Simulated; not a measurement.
# Mo2O12Co2Sr4, PBE: a self-consistent calculation at fixed positions

Program: an electronic-structure code (development build), plane waves with its own PAW datasets. The cell is a slab in vacuum. It was generated, and needn't be a real material.

## Input

Lengths are in Å, energies in eV and positions fractional. Keys for the starting density, mixing and convergence are left out.

```yaml
crystal:
  lattice:
    - [5.739363, 0.0, 0.0]
    - [-3.132381, -9.124082, 0.0]
    - [0.0, 0.0, 12.88377]
  atoms:
    - { symbol: Mo, position: [0.162082, 0.713807, 0.111928] }
    - { symbol: Mo, position: [0.420398, 0.276715, 0.300255] }
    - { symbol: O, position: [0.508564, 0.35313, 0.156643] }
    - { symbol: O, position: [0.793765, 0.897742, 0.343264] }
    - { symbol: O, position: [0.489252, 0.857027, 0.151648] }
    - { symbol: O, position: [0.765451, 0.417592, 0.337404] }
    - { symbol: O, position: [0.856693, 0.09706, 0.089636] }
    - { symbol: O, position: [0.132866, 0.632696, 0.257169] }
    - { symbol: O, position: [0.863386, 0.582745, 0.07002] }
    - { symbol: O, position: [0.138485, 0.134289, 0.254759] }
    - { symbol: O, position: [0.020822, 0.838958, 0.144421] }
    - { symbol: O, position: [0.289401, 0.406852, 0.343512] }
    - { symbol: O, position: [0.379352, 0.567936, 0.100446] }
    - { symbol: O, position: [0.636618, 0.130144, 0.256368] }
    - { symbol: Co, position: [0.544287, 0.444249, 0.036317] }
    - { symbol: Co, position: [0.807545, 0.971984, 0.186178] }
    - { symbol: Sr, position: [0.423727, 0.115641, 0.080473] }
    - { symbol: Sr, position: [0.625111, 0.658957, 0.235579] }
    - { symbol: Sr, position: [0.057473, 0.369346, 0.183159] }
    - { symbol: Sr, position: [0.264741, 0.919998, 0.351591] }
kpoints:
  mp_grid: { grid: [4, 2, 1], shift: [0.0, 0.5, 0.0] }
magnetization:
  spin_polarized: false
scf:
  occupations: { method: fermi_dirac }
  lower_state_search: "off"
hamiltonian:
  pseudopotentials: { kind: paw }
  xc: pbe
basis:
  ecutwfc: 420
```

## Result

- Free energy: -41150.0165 eV per cell, -2057.5008 eV per atom (its zero depends on the PAW datasets)
- Energy extrapolated to zero smearing: -41149.7584 eV per cell
- Valence electrons: 174
- k-points at the start of the run: 4
- Spin: not polarised

Electrons near each atom are the smooth valence density's integral over a sphere (radii in Å: Mo 1.40, O 0.95, Co 1.39, Sr 1.40). The spheres may overlap, only waves up to 11 Å⁻¹ are summed, and the values aren't ionic charges.

| Atom | Electrons |
|---|---|
| Mo 1 | 13.68 |
| Mo 2 | 13.54 |
| O 3 | 5.76 |
| O 4 | 5.48 |
| O 5 | 5.68 |
| O 6 | 5.48 |
| O 7 | 5.65 |
| O 8 | 5.55 |
| O 9 | 5.70 |
| O 10 | 5.69 |
| O 11 | 5.81 |
| O 12 | 5.71 |
| O 13 | 5.69 |
| O 14 | 5.52 |
| Co 15 | 17.11 |
| Co 16 | 17.42 |
| Sr 17 | 8.08 |
| Sr 18 | 8.16 |
| Sr 19 | 8.14 |
| Sr 20 | 7.95 |

Long-wave Fourier components of the smooth valence density, as the integral over the cell of the density times exp(-iG·r), in electrons:

| h k l | d, Å | Re | Im |
|---|---|---|---|
| 0 0 1 | 12.884 | 51.2 | -127 |
| 0 1 0 | 9.124 | -4.76 | -3.74 |
| 0 1 1 | 7.446 | -14.0 | 0.10 |
| 0 1 -1 | 7.446 | -9.15 | 11.5 |
| 0 0 2 | 6.442 | -37.8 | -43.6 |
| 1 -1 0 | 5.519 | 17.0 | -9.92 |
| 1 0 0 | 5.428 | -16.7 | 1.41 |
| 0 1 2 | 5.262 | -4.00 | 3.31 |
| 0 1 -2 | 5.262 | -33.2 | 3.33 |
| 1 -1 1 | 5.073 | 4.46 | -14.5 |
| 1 -1 -1 | 5.073 | 3.30 | 6.61 |
| 1 0 1 | 5.003 | -7.81 | 11.5 |
| 1 0 -1 | 5.003 | -8.57 | -0.12 |
| 0 2 0 | 4.562 | 15.1 | 13.0 |

This state isn't known to be the ground state. Spin polarisation was switched off, and a magnetic state may lie much lower.
